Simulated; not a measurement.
# NaNO2, a composed functional: a self-consistent calculation at fixed positions

Program: an electronic-structure code (development build), plane waves with its own PAW datasets. The cell is strained, with displaced atoms. It was generated, and needn't be a real material.

## Input

Lengths are in Å, energies in eV and positions fractional. Keys for the starting density, mixing and convergence are left out.

```yaml
crystal:
  lattice:
    - [-1.72009, 2.711629, 2.641767]
    - [3.440356, 2.9e-05, 8.5e-05]
    - [1.720135, 2.711717, -2.641827]
  atoms:
    - { symbol: Na, position: [0.599673, 0.000201, 0.584268] }
    - { symbol: "N", position: [0.120574, 0.997113, 0.131205] }
    - { symbol: O, position: [0.195487, 0.187456, 0.810192] }
    - { symbol: O, position: [0.805774, 0.796103, 0.202588] }
kpoints:
  mp_grid: { grid: [5, 6, 5], shift: [0.0, 0.5, 0.0] }
magnetization:
  spin_polarized: false
scf:
  occupations: { method: fermi_dirac }
  lower_state_search: "off"
hamiltonian:
  pseudopotentials: { kind: paw }
  xc:
    exchange: { pbe: { weight: 1.0, kappa: 1.247, mu: 0.244 } }
    correlation: pbesol
basis:
  ecutwfc: 420
```

## Result

- Free energy: -3023.9432 eV per cell, -755.9858 eV per atom (its zero depends on the PAW datasets)
- Energy extrapolated to zero smearing: -3023.9432 eV per cell
- Valence electrons: 26
- k-points at the start of the run: 75
- Spin: not polarised

Electrons near each atom are the smooth valence density's integral over a sphere (radii in Å: Na 1.40, N 1.02, O 0.95). The spheres may overlap, only waves up to 11 Å⁻¹ are summed, and the values aren't ionic charges.

| Atom | Electrons |
|---|---|
| Na 1 | 8.37 |
| N 2 | 6.22 |
| O 3 | 6.03 |
| O 4 | 6.09 |

Long-wave Fourier components of the smooth valence density, as the integral over the cell of the density times exp(-iG·r), in electrons:

| h k l | d, Å | Re | Im |
|---|---|---|---|
| 0 0 1 | 3.785 | -0.64 | 0.82 |
| 1 0 0 | 3.784 | 0.00 | 1.67 |
| 0 1 1 | 2.905 | 5.04 | 1.17 |
| 1 -1 0 | 2.905 | 5.47 | 1.16 |
| 0 1 0 | 2.883 | 12.5 | 0.19 |
| 1 -1 -1 | 2.883 | 12.5 | -0.52 |
| 1 0 1 | 2.712 | 10.5 | -8.92 |
| 1 0 -1 | 2.642 | 2.72 | -0.66 |
| 1 1 1 | 1.975 | 3.91 | -6.56 |
| 1 -1 1 | 1.975 | 3.78 | -6.78 |
| 0 1 2 | 1.975 | 4.17 | -6.40 |
| 2 -1 0 | 1.975 | 3.53 | -6.89 |
| 0 1 -1 | 1.955 | -7.93 | -1.57 |
| 1 1 0 | 1.955 | -7.49 | 1.51 |

This state isn't known to be the ground state.
